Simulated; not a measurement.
# C2OH5, PBE: a self-consistent calculation at fixed positions

Program: an electronic-structure code (development build), plane waves with its own PAW datasets. The system is an isolated atom, molecule or cluster in a periodic box.

## Input

Lengths are in Å, energies in eV and positions fractional. Keys for the starting density, mixing and convergence are left out.

```yaml
crystal:
  lattice:
    - [12.667925, 0.0, 0.0]
    - [0.0, 12.62111, 0.0]
    - [0.0, 0.0, 12.344313]
  atoms:
    - { symbol: C, position: [0.459068172, 0.471234514, 0.540404141] }
    - { symbol: C, position: [0.512672684, 0.549759108, 0.460174921], spin: 1.0 }
    - { symbol: O, position: [0.622190509, 0.558471928, 0.487745719] }
    - { symbol: H, position: [0.484242992, 0.39184412, 0.521787386] }
    - { symbol: H, position: [0.481919842, 0.491943011, 0.62064282] }
    - { symbol: H, position: [0.374645129, 0.479382538, 0.532992418] }
    - { symbol: H, position: [0.504866764, 0.518946833, 0.37935718] }
    - { symbol: H, position: [0.625354871, 0.60815588, 0.54848784] }
kpoints:
  mp_grid: { grid: [1, 1, 1], shift: [0.0, 0.0, 0.0] }
magnetization:
  spin_polarized: true
scf:
  occupations: { method: fermi_dirac }
hamiltonian:
  pseudopotentials: { kind: paw }
  xc: pbe
basis:
  ecutwfc: 420
```

## Result

- Free energy: -1147.0024 eV per cell, -143.3753 eV per atom (its zero depends on the PAW datasets)
- Energy extrapolated to zero smearing: -1147.0024 eV per cell
- Valence electrons: 19
- k-points at the start of the run: 1
- Spin: collinear
- Total spin moment of the cell: about 1.0 μB

Electrons near each atom are the smooth valence density's integral over a sphere (radii in Å: C 1.06, O 0.95, H 0.66). The spheres may overlap, only waves up to 11 Å⁻¹ are summed, and the values aren't ionic charges. The spin moments are the program's own, from other spheres that don't overlap.

| Atom | Electrons | Spin moment, μB |
|---|---|---|
| C 1 | 4.65 | 0.00 |
| C 2 | 4.35 | 0.16 |
| O 3 | 5.91 | 0.04 |
| H 4 | 0.89 | 0.02 |
| H 5 | 0.91 | 0.00 |
| H 6 | 0.89 | 0.00 |
| H 7 | 0.90 | 0.00 |
| H 8 | 1.02 | 0.01 |

Long-wave Fourier components of the smooth valence density, as its integral over the cell times exp(-iG·r), in electrons:

| h k l | d, Å | Re | Im |
|---|---|---|---|
| 1 0 0 | 12.668 | -16.1 | 3.27 |
| 0 1 0 | 12.621 | -17.4 | 2.54 |
| 0 0 1 | 12.344 | -17.6 | 0.09 |
| 1 1 0 | 8.941 | 12.6 | -4.65 |
| 1 -1 0 | 8.941 | 17.0 | -1.06 |
| 1 0 1 | 8.841 | 15.6 | -3.32 |
| 1 0 -1 | 8.841 | 14.1 | -3.15 |
| 0 1 1 | 8.825 | 16.9 | -2.52 |
| 0 1 -1 | 8.825 | 15.4 | -2.33 |
| 1 1 1 | 7.241 | -12.9 | 4.62 |
| 1 1 -1 | 7.241 | -10.1 | 4.45 |
| 1 -1 1 | 7.241 | -15.8 | 1.22 |
| 1 -1 -1 | 7.241 | -15.8 | 1.03 |
| 2 0 0 | 6.334 | 9.31 | -3.99 |

This state isn't known to be the ground state.
